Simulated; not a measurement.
# Ca4C6Li2H2, BLYP: a self-consistent calculation at fixed positions

Program: an electronic-structure code (development build), plane waves with its own PAW datasets. The cell is strained, with displaced atoms. It was generated, and needn't be a real material.

## Input

Lengths are in Å, energies in eV and positions fractional. Keys for the starting density, mixing and convergence are left out.

```yaml
crystal:
  lattice:
    - [6.687876, -0.036717, -0.007964]
    - [-0.036717, 6.797899, -0.019391]
    - [-0.004379, -0.010661, 3.760152]
  atoms:
    - { symbol: Ca, position: [0.189549, 0.678599, 0.515327] }
    - { symbol: Ca, position: [0.317311, 0.178917, 0.503412] }
    - { symbol: Ca, position: [0.825414, 0.315914, 0.483808] }
    - { symbol: Ca, position: [0.682214, 0.817439, 0.484481] }
    - { symbol: C, position: [0.642809, 0.137103, 0.002729] }
    - { symbol: C, position: [0.852051, 0.634926, 0.017761] }
    - { symbol: C, position: [0.356538, 0.858661, 0.011803] }
    - { symbol: C, position: [0.132975, 0.360089, 0.994335] }
    - { symbol: C, position: [0.990548, 0.486666, 0.982416] }
    - { symbol: C, position: [0.511971, 0.006977, 0.011042] }
    - { symbol: Li, position: [0.000693, 0.99977, 0.998453] }
    - { symbol: Li, position: [0.500192, 0.501431, 0.005383] }
    - { symbol: H, position: [0.001243, 0.987037, 0.504443] }
    - { symbol: H, position: [0.500246, 0.500786, 0.499808] }
kpoints:
  mp_grid: { grid: [3, 3, 5], shift: [0.5, 0.0, 0.5] }
magnetization:
  spin_polarized: false
scf:
  occupations: { method: fermi_dirac }
  lower_state_search: "off"
hamiltonian:
  pseudopotentials: { kind: paw }
  xc: blyp
basis:
  ecutwfc: 420
```

## Result

- Free energy: -9247.2333 eV per cell, -660.5167 eV per atom (its zero depends on the PAW datasets)
- Energy extrapolated to zero smearing: -9247.2333 eV per cell
- Valence electrons: 72
- k-points at the start of the run: 23
- Spin: not polarised

Electrons near each atom are the smooth valence density's integral over a sphere (radii in Å: Ca 1.40, C 1.06, Li 1.40, H 0.66). The spheres may overlap, only waves up to 11 Å⁻¹ are summed, and the values aren't ionic charges.

| Atom | Electrons |
|---|---|
| Ca 1 | 8.59 |
| Ca 2 | 8.57 |
| Ca 3 | 8.62 |
| Ca 4 | 8.60 |
| C 5 | 4.39 |
| C 6 | 4.07 |
| C 7 | 3.97 |
| C 8 | 4.26 |
| C 9 | 4.72 |
| C 10 | 4.73 |
| Li 11 | 2.83 |
| Li 12 | 2.83 |
| H 13 | 0.69 |
| H 14 | 0.69 |

Long-wave Fourier components of the smooth valence density, as its integral over the cell times exp(-iG·r), in electrons:

| h k l | d, Å | Re | Im |
|---|---|---|---|
| 0 1 0 | 6.798 | 0.00 | -0.33 |
| 1 0 0 | 6.688 | 0.13 | 0.32 |
| 1 -1 0 | 4.793 | -10.6 | 1.07 |
| 1 1 0 | 4.741 | -10.3 | -1.04 |
| 0 0 1 | 3.760 | -6.42 | -0.97 |
| 0 2 0 | 3.399 | -7.42 | -0.20 |
| 2 0 0 | 3.344 | -8.05 | 0.51 |
| 0 1 -1 | 3.298 | -0.09 | 0.17 |
| 0 1 1 | 3.282 | -0.05 | -0.93 |
| 1 0 -1 | 3.281 | -1.91 | 0.03 |
| 1 0 1 | 3.274 | 1.99 | 1.49 |
| 1 -2 0 | 3.043 | 8.05 | -1.14 |
| 1 2 0 | 3.017 | -8.09 | 1.48 |
| 2 -1 0 | 3.014 | -8.14 | 0.46 |

This state isn't known to be the ground state.
